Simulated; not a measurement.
# Ba3MgTa2O9, r2SCAN: a self-consistent calculation at fixed positions

Program: an electronic-structure code (development build), plane waves with its own PAW datasets. The cell is a slab in vacuum. It was generated, and needn't be a real material.

## Input

Lengths are in Å, energies in eV and positions fractional. Keys for the starting density, mixing and convergence are left out.

```yaml
crystal:
  lattice:
    - [5.792995, 0.0, 0.0]
    - [-2.752192, -5.113222, 0.0]
    - [0.0, 0.0, 22.92315437]
  atoms:
    - { symbol: Ba, position: [0.654047, 0.31966, 0.37571362] }
    - { symbol: Ba, position: [0.282778, 0.621476, 0.58284429] }
    - { symbol: Ba, position: [0.969861, 0.00327, 0.48348845] }
    - { symbol: Mg, position: [0.965145, 0.98446, 0.62919588] }
    - { symbol: Ta, position: [0.674149, 0.35855, 0.53767219] }
    - { symbol: Ta, position: [0.300426, 0.669702, 0.42743826] }
    - { symbol: O, position: [0.945659, 0.472566, 0.47859418] }
    - { symbol: O, position: [0.46605, 0.976824, 0.48252802] }
    - { symbol: O, position: [0.418328, 0.432154, 0.4742824] }
    - { symbol: O, position: [0.27964, 0.147764, 0.58666859] }
    - { symbol: O, position: [0.788469, 0.674447, 0.5727518] }
    - { symbol: O, position: [0.786537, 0.131539, 0.57764244] }
    - { symbol: O, position: [0.20096, 0.337589, 0.37080412] }
    - { symbol: O, position: [0.671984, 0.81718, 0.37284612] }
    - { symbol: O, position: [0.173995, 0.820486, 0.37809221] }
kpoints:
  mp_grid: { grid: [4, 4, 1], shift: [0.5, 0.5, 0.0] }
magnetization:
  spin_polarized: false
scf:
  occupations: { method: fermi_dirac }
  lower_state_search: "off"
hamiltonian:
  pseudopotentials: { kind: paw }
  xc: r2scan
efield:
  axis: 3
  dipole_correction: true
basis:
  ecutwfc: 500
```

## Result

- Free energy: -44840.5067 eV per cell, -2989.3671 eV per atom (its zero depends on the PAW datasets)
- Energy extrapolated to zero smearing: -44840.4018 eV per cell
- Valence electrons: 120
- k-points at the start of the run: 8
- Spin: not polarised

Electrons near each atom are the smooth valence density's integral over a sphere (radii in Å: Ba 1.40, Mg 1.40, Ta 1.40, O 0.95). The spheres may overlap, only waves up to 11 Å⁻¹ are summed, and the values aren't ionic charges.

| Atom | Electrons |
|---|---|
| Ba 1 | 7.33 |
| Ba 2 | 7.36 |
| Ba 3 | 7.42 |
| Mg 4 | 9.49 |
| Ta 5 | 11.73 |
| Ta 6 | 11.72 |
| O 7 | 5.79 |
| O 8 | 5.73 |
| O 9 | 5.71 |
| O 10 | 5.68 |
| O 11 | 5.85 |
| O 12 | 5.76 |
| O 13 | 5.51 |
| O 14 | 5.47 |
| O 15 | 5.74 |

Long-wave Fourier components of the smooth valence density, as its integral over the cell times exp(-iG·r), in electrons:

| h k l | d, Å | Re | Im |
|---|---|---|---|
| 0 0 1 | 22.923 | -102 | -5.25 |
| 0 0 2 | 11.462 | 58.0 | 5.50 |
| 0 0 3 | 7.641 | -10.8 | 0.31 |
| 0 0 4 | 5.731 | -18.6 | -7.99 |
| 0 1 0 | 5.113 | -1.68 | -0.50 |
| 1 0 0 | 5.101 | 0.31 | -0.79 |
| 0 1 1 | 4.991 | 7.41 | 8.90 |
| 0 1 -1 | 4.991 | -0.81 | -6.62 |
| 1 0 1 | 4.979 | -5.45 | 7.67 |
| 1 0 -1 | 4.979 | 7.80 | -7.43 |
| 1 -1 0 | 4.979 | 1.00 | 0.79 |
| 1 -1 1 | 4.866 | 4.22 | 7.98 |
| 1 -1 -1 | 4.866 | -1.54 | -7.65 |
| 0 1 2 | 4.670 | -14.7 | -13.7 |

This state isn't known to be the ground state.
